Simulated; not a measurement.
# Ti2O4, a composed functional: a self-consistent calculation at fixed positions

Program: an electronic-structure code (development build), plane waves with its own PAW datasets. The cell is strained, with displaced atoms. It was generated, and needn't be a real material.

## Input

Lengths are in Å, energies in eV and positions fractional. Keys for the starting density, mixing and convergence are left out.

```yaml
crystal:
  lattice:
    - [-1.85209103, 1.89972789, 4.86192639]
    - [1.96758102, -1.95965208, 4.93164937]
    - [1.9509569, 2.05851796, -4.88574484]
  atoms:
    - { symbol: Ti, position: [0.00784988, 3.975e-05, 0.99936319], spin: 1.0 }
    - { symbol: Ti, position: [0.74670313, 0.25945338, 0.51316854], spin: 1.0 }
    - { symbol: O, position: [0.17046644, 0.18030507, 0.99268388] }
    - { symbol: O, position: [0.9328793, 0.43779635, 0.50112806] }
    - { symbol: O, position: [0.57750927, 0.08494185, 0.5188441] }
    - { symbol: O, position: [0.82684017, 0.82853759, 0.01460007] }
kpoints:
  mp_grid: { grid: [3, 3, 4], shift: [0, 0, 0] }
magnetization:
  spin_polarized: true
scf:
  occupations: { method: fermi_dirac }
hamiltonian:
  pseudopotentials: { kind: paw }
  xc:
    exchange: hjs_pbesol
    correlation: pbesol
    exx: { coeff: 0.167, omega: 0.251 }
basis:
  ecutwfc: 420
```

## Result

The hybrid ran on the mesh above. Its free energy and density were then corrected to a 5×5×6 mesh, by adding the change that a PBEsol run showed between the two meshes.

- Free energy: -7211.2042 eV per cell, -1201.8674 eV per atom (its zero depends on the PAW datasets)
- Valence electrons: 48
- k-points at the start of the run: 19
- Spin: collinear, with every site's spin moment under 0.01 μB

Electrons near each atom are the smooth valence density's integral over a sphere (radii in Å: Ti 1.40, O 0.95). The spheres may overlap, only waves up to 11 Å⁻¹ are summed, and the values aren't ionic charges.

| Atom | Electrons |
|---|---|
| Ti 1 | 12.24 |
| Ti 2 | 12.12 |
| O 3 | 5.84 |
| O 4 | 5.77 |
| O 5 | 5.84 |
| O 6 | 5.78 |

Long-wave Fourier components of the smooth valence density, as its integral over the cell times exp(-iG·r), in electrons:

| h k l | d, Å | Re | Im |
|---|---|---|---|
| 1 1 -1 | 4.896 | 0.23 | -1.21 |
| 0 1 -1 | 3.683 | 11.9 | 12.1 |
| 0 1 0 | 3.665 | 11.8 | -12.7 |
| 1 0 0 | 3.650 | 12.8 | 12.1 |
| 1 0 -1 | 3.605 | 13.0 | -12.1 |
| 0 0 1 | 2.855 | 0.03 | 0.93 |
| 1 -1 0 | 2.714 | 0.01 | -0.88 |
| 1 2 -1 | 2.537 | -2.50 | -1.74 |
| 1 2 -2 | 2.533 | -0.73 | 1.14 |
| 2 1 -1 | 2.501 | -0.75 | 0.84 |
| 2 1 -2 | 2.478 | -2.57 | -2.43 |
| 1 1 0 | 2.475 | 2.87 | 0.05 |
| 1 1 -2 | 2.457 | 1.33 | 0.16 |
| 2 2 -2 | 2.448 | 8.92 | -0.03 |

This state isn't known to be the ground state.
